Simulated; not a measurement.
# In2, PBE: a self-consistent calculation at fixed positions

Program: an electronic-structure code (development build), plane waves with its own PAW datasets. The system is an isolated atom, molecule or cluster in a periodic box.

## Input

Lengths are in Å, energies in eV and positions fractional. Keys for the starting density, mixing and convergence are left out.

```yaml
crystal:
  lattice:
    - [11.449949, 0.0, 0.0]
    - [0.0, 7.430102, 0.0]
    - [0.0, 0.0, 9.153222]
  atoms:
    - { symbol: In, position: [0.219577, 0.741621, 0.523744] }
    - { symbol: In, position: [0.001518, 0.604028, 0.383222] }
kpoints:
  mp_grid: { grid: [1, 1, 1], shift: [0.0, 0.0, 0.0] }
magnetization:
  spin_polarized: false
scf:
  occupations: { method: fermi_dirac }
  lower_state_search: "off"
hamiltonian:
  pseudopotentials: { kind: paw }
  xc: pbe
basis:
  ecutwfc: 420
```

## Result

- Free energy: -11192.3056 eV per cell, -5596.1528 eV per atom (its zero depends on the PAW datasets)
- Energy extrapolated to zero smearing: -11192.1272 eV per cell
- Valence electrons: 26
- k-points at the start of the run: 1
- Spin: not polarised

Electrons near each atom are the smooth valence density's integral over a sphere (radii in Å: In 1.40). The spheres may overlap, only waves up to 11 Å⁻¹ are summed, and the values aren't ionic charges.

| Atom | Electrons |
|---|---|
| In 1 | 11.29 |
| In 2 | 11.29 |

Long-wave Fourier components of the smooth valence density, as its integral over the cell times exp(-iG·r), in electrons:

| h k l | d, Å | Re | Im |
|---|---|---|---|
| 1 0 0 | 11.450 | 14.7 | -12.2 |
| 0 0 1 | 9.153 | -20.9 | -6.27 |
| 0 1 0 | 7.430 | -9.88 | 18.8 |
| 1 0 1 | 7.149 | -9.05 | 3.85 |
| 1 0 -1 | 7.149 | -12.3 | 18.7 |
| 1 1 0 | 6.233 | 2.02 | 9.51 |
| 1 -1 0 | 6.233 | -20.0 | -8.27 |
| 0 1 1 | 5.769 | 9.79 | -9.95 |
| 0 1 -1 | 5.769 | 4.19 | -21.5 |
| 2 0 0 | 5.725 | 0.77 | -4.20 |
| 1 1 1 | 5.152 | 0.02 | -0.25 |
| 1 1 -1 | 5.152 | -7.86 | -14.3 |
| 1 -1 1 | 5.152 | 12.5 | 10.2 |
| 1 -1 -1 | 5.152 | 20.5 | 2.04 |

This state isn't known to be the ground state.
